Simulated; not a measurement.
# BrNC7H4V2Li2Bi2, PBE: a self-consistent calculation at fixed positions

Program: an electronic-structure code (development build), plane waves with its own PAW datasets. The cell is a stack of two films. It was generated, and needn't be a real material.

## Input

Lengths are in Å, energies in eV and positions fractional. Keys for the starting density, mixing and convergence are left out.

```yaml
crystal:
  lattice:
    - [4.112031, -0.028145, -0.131131]
    - [-0.003941, -6.76031, 0.081619]
    - [-0.324699, -0.124073, 10.450087]
  atoms:
    - { symbol: Br, position: [0.629178, 0.343246, 0.438223] }
    - { symbol: "N", position: [0.446591, 0.597604, 0.070299] }
    - { symbol: C, position: [0.157405, 0.866151, 0.202752] }
    - { symbol: C, position: [0.071399, 0.807076, 0.315069] }
    - { symbol: C, position: [0.081864, 0.062251, 0.161794] }
    - { symbol: H, position: [0.154806, 0.66991, 0.345256] }
    - { symbol: H, position: [0.170776, 0.101236, 0.084875] }
    - { symbol: C, position: [0.910258, 0.947641, 0.383196] }
    - { symbol: C, position: [0.918489, 0.199086, 0.231755] }
    - { symbol: H, position: [0.852893, 0.898976, 0.472356] }
    - { symbol: H, position: [0.873303, 0.356007, 0.198296] }
    - { symbol: C, position: [0.837269, 0.143408, 0.340624] }
    - { symbol: C, position: [0.31967, 0.712611, 0.130172] }
    - { symbol: V, position: [0.325826, 0.789104, 0.77154] }
    - { symbol: V, position: [0.822757, 0.288153, 0.903391] }
    - { symbol: Li, position: [0.814988, 0.945789, 0.635095] }
    - { symbol: Li, position: [0.812753, 0.447855, 0.637572] }
    - { symbol: Bi, position: [0.325762, 0.179045, 0.769782] }
    - { symbol: Bi, position: [0.819711, 0.680627, 0.905768] }
kpoints:
  mp_grid: { grid: [5, 3, 2], shift: [0.0, 0.5, 0.5] }
magnetization:
  spin_polarized: false
scf:
  occupations: { method: fermi_dirac }
  lower_state_search: "off"
hamiltonian:
  pseudopotentials: { kind: paw }
  xc: pbe
basis:
  ecutwfc: 420
```

## Result

- Free energy: -36003.5436 eV per cell, -1894.9233 eV per atom (its zero depends on the PAW datasets)
- Energy extrapolated to zero smearing: -36003.3035 eV per cell
- Valence electrons: 106
- k-points at the start of the run: 15
- Spin: not polarised

Electrons near each atom are the smooth valence density's integral over a sphere (radii in Å: Br 1.40, N 1.02, C 1.06, H 0.66, V 1.40, Li 1.40, Bi 1.40). The spheres may overlap, only waves up to 11 Å⁻¹ are summed, and the values aren't ionic charges.

| Atom | Electrons |
|---|---|
| Br 1 | 6.23 |
| N 2 | 5.35 |
| C 3 | 4.92 |
| C 4 | 4.96 |
| C 5 | 4.85 |
| H 6 | 0.96 |
| H 7 | 1.10 |
| C 8 | 4.75 |
| C 9 | 4.97 |
| H 10 | 0.98 |
| H 11 | 0.83 |
| C 12 | 4.78 |
| C 13 | 4.92 |
| V 14 | 12.11 |
| V 15 | 12.02 |
| Li 16 | 2.71 |
| Li 17 | 2.74 |
| Bi 18 | 13.13 |
| Bi 19 | 13.11 |

Long-wave Fourier components of the smooth valence density, as its integral over the cell times exp(-iG·r), in electrons:

| h k l | d, Å | Re | Im |
|---|---|---|---|
| 0 0 1 | 10.432 | 19.4 | 16.1 |
| 0 1 0 | 6.759 | 6.47 | 1.07 |
| 0 1 1 | 5.736 | -6.89 | 2.70 |
| 0 1 -1 | 5.610 | -9.42 | 10.3 |
| 0 0 2 | 5.216 | -19.0 | 22.4 |
| 0 1 2 | 4.179 | -12.3 | -2.12 |
| 1 0 0 | 4.106 | 8.41 | 3.49 |
| 0 1 -2 | 4.082 | -20.8 | 1.73 |
| 1 0 -1 | 3.905 | -1.29 | 12.3 |
| 1 0 1 | 3.741 | 3.84 | -11.2 |
| 1 1 0 | 3.521 | 18.0 | -12.9 |
| 1 -1 0 | 3.498 | -4.11 | -9.23 |
| 0 0 3 | 3.477 | -9.90 | -3.99 |
| 1 -1 -1 | 3.385 | -10.6 | 6.05 |

This state isn't known to be the ground state.
